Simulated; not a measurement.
# Ag4Cl12, r2SCAN: a self-consistent calculation at fixed positions

Program: an electronic-structure code (development build), plane waves with its own PAW datasets. The cell is a known structure type with other elements put in, then strained and with its atoms displaced. It was generated, and needn't be a real material.

## Input

Lengths are in Å, energies in eV and positions fractional. Keys for the starting density, mixing and convergence are left out.

```yaml
crystal:
  lattice:
    - [6.385943, 0.000638, 0.001446]
    - [0.001105, 11.061864, 0.00274]
    - [0.001331, 0.001455, 5.874747]
  atoms:
    - { symbol: Ag, position: [0.273149, 0.243441, 0.007671] }
    - { symbol: Ag, position: [0.749446, 0.763339, 0.522557] }
    - { symbol: Ag, position: [0.242777, 0.24257, 0.483993] }
    - { symbol: Ag, position: [0.741784, 0.750198, 0.987618] }
    - { symbol: Cl, position: [0.409697, 0.411046, 0.753299] }
    - { symbol: Cl, position: [0.594681, 0.584618, 0.256385] }
    - { symbol: Cl, position: [0.410007, 0.093725, 0.760079] }
    - { symbol: Cl, position: [0.594609, 0.905833, 0.261222] }
    - { symbol: Cl, position: [0.098542, 0.411429, 0.242778] }
    - { symbol: Cl, position: [0.898377, 0.589232, 0.768373] }
    - { symbol: Cl, position: [0.089925, 0.091056, 0.25193] }
    - { symbol: Cl, position: [0.898821, 0.90646, 0.749741] }
    - { symbol: Cl, position: [0.563731, 0.245018, 0.253888] }
    - { symbol: Cl, position: [0.431666, 0.747265, 0.754716] }
    - { symbol: Cl, position: [0.945153, 0.253124, 0.767115] }
    - { symbol: Cl, position: [0.050579, 0.751395, 0.261723] }
kpoints:
  mp_grid: { grid: [3, 2, 3], shift: [0.0, 0.0, 0.5] }
magnetization:
  spin_polarized: false
scf:
  occupations: { method: gaussian, width: 0.1815 }
  lower_state_search: "off"
hamiltonian:
  pseudopotentials: { kind: paw }
  xc: r2scan
basis:
  ecutwfc: 500
```

## Result

- Free energy: -43420.5965 eV per cell, -2713.7873 eV per atom (its zero depends on the PAW datasets)
- Energy extrapolated to zero smearing: -43420.3979 eV per cell
- Valence electrons: 160
- k-points at the start of the run: 10
- Spin: not polarised

Electrons near each atom are the smooth valence density's integral over a sphere (radii in Å: Ag 1.40, Cl 1.28). The spheres may overlap, only waves up to 11 Å⁻¹ are summed, and the values aren't ionic charges.

| Atom | Electrons |
|---|---|
| Ag 1 | 18.11 |
| Ag 2 | 18.16 |
| Ag 3 | 18.05 |
| Ag 4 | 18.10 |
| Cl 5 | 6.07 |
| Cl 6 | 6.05 |
| Cl 7 | 6.15 |
| Cl 8 | 6.14 |
| Cl 9 | 6.08 |
| Cl 10 | 6.11 |
| Cl 11 | 6.16 |
| Cl 12 | 6.21 |
| Cl 13 | 6.17 |
| Cl 14 | 6.15 |
| Cl 15 | 6.10 |
| Cl 16 | 6.11 |

Long-wave Fourier components of the smooth valence density, as its integral over the cell times exp(-iG·r), in electrons:

| h k l | d, Å | Re | Im |
|---|---|---|---|
| 0 1 0 | 11.062 | 2.67 | -0.06 |
| 1 0 0 | 6.386 | -2.75 | 0.88 |
| 0 0 1 | 5.875 | 1.10 | 1.10 |
| 1 1 0 | 5.531 | -70.8 | 1.09 |
| 0 2 0 | 5.531 | -68.9 | -0.13 |
| 1 -1 0 | 5.530 | 70.9 | -0.80 |
| 0 1 1 | 5.189 | -8.13 | -1.20 |
| 0 1 -1 | 5.187 | 3.77 | -0.67 |
| 1 0 1 | 4.324 | -8.16 | -0.38 |
| 1 0 -1 | 4.322 | 2.56 | 0.59 |
| 1 2 0 | 4.181 | -3.43 | 0.80 |
| 1 -2 0 | 4.180 | 7.02 | -0.40 |
| 1 1 1 | 4.028 | -0.20 | -0.87 |
| 0 2 1 | 4.028 | -0.95 | -4.22 |

This state isn't known to be the ground state.
